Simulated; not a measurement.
# CsCl, PBE: a self-consistent calculation at fixed positions

Program: an electronic-structure code (development build), plane waves with its own PAW datasets. The cell is a known structure type with other elements put in, at an estimated volume. It was generated, and needn't be a real material.

## Input

Lengths are in Å, energies in eV and positions fractional. Keys for the starting density, mixing and convergence are left out.

```yaml
crystal:
  lattice:
    - [4.190953, 0.0, 0.0]
    - [0.0, 4.190953, 0.0]
    - [0.0, 0.0, 4.190953]
  atoms:
    - { symbol: Cs, position: [0.0, 0.0, 0.0] }
    - { symbol: Cl, position: [0.5, 0.5, 0.5] }
kpoints:
  mp_grid: { grid: [4, 4, 4], shift: [0.5, 0.5, 0.5] }
magnetization:
  spin_polarized: false
scf:
  occupations: { method: fermi_dirac }
  lower_state_search: "off"
hamiltonian:
  pseudopotentials: { kind: paw }
  xc: pbe
basis:
  ecutwfc: 420
```

## Result

- Free energy: -6754.1340 eV per cell, -3377.0670 eV per atom (its zero depends on the PAW datasets)
- Energy extrapolated to zero smearing: -6754.1340 eV per cell
- Valence electrons: 16
- k-points at the start of the run: 4
- Spin: not polarised

Electrons near each atom are the smooth valence density's integral over a sphere (radii in Å: Cs 1.40, Cl 1.28). The spheres may overlap, only waves up to 11 Å⁻¹ are summed, and the values aren't ionic charges.

| Atom | Electrons |
|---|---|
| Cs 1 | 6.69 |
| Cl 2 | 6.20 |

Long-wave Fourier components of the smooth valence density, as its integral over the cell times exp(-iG·r), in electrons:

| h k l | d, Å | Re | Im |
|---|---|---|---|
| 0 0 1 | 4.191 | -0.19 | 0.00 |
| 0 1 0 | 4.191 | -0.19 | 0.00 |
| 1 0 0 | 4.191 | -0.19 | 0.00 |
| 0 1 1 | 2.963 | 6.41 | 0.00 |
| 0 1 -1 | 2.963 | 6.41 | 0.00 |
| 1 0 1 | 2.963 | 6.41 | 0.00 |
| 1 0 -1 | 2.963 | 6.41 | 0.00 |
| 1 1 0 | 2.963 | 6.41 | 0.00 |
| 1 -1 0 | 2.963 | 6.41 | 0.00 |
| 1 1 1 | 2.420 | -0.64 | 0.00 |
| 1 1 -1 | 2.420 | -0.64 | 0.00 |
| 1 -1 1 | 2.420 | -0.64 | 0.00 |
| 1 -1 -1 | 2.420 | -0.64 | 0.00 |
| 0 0 2 | 2.095 | 2.42 | 0.00 |

This state isn't known to be the ground state.
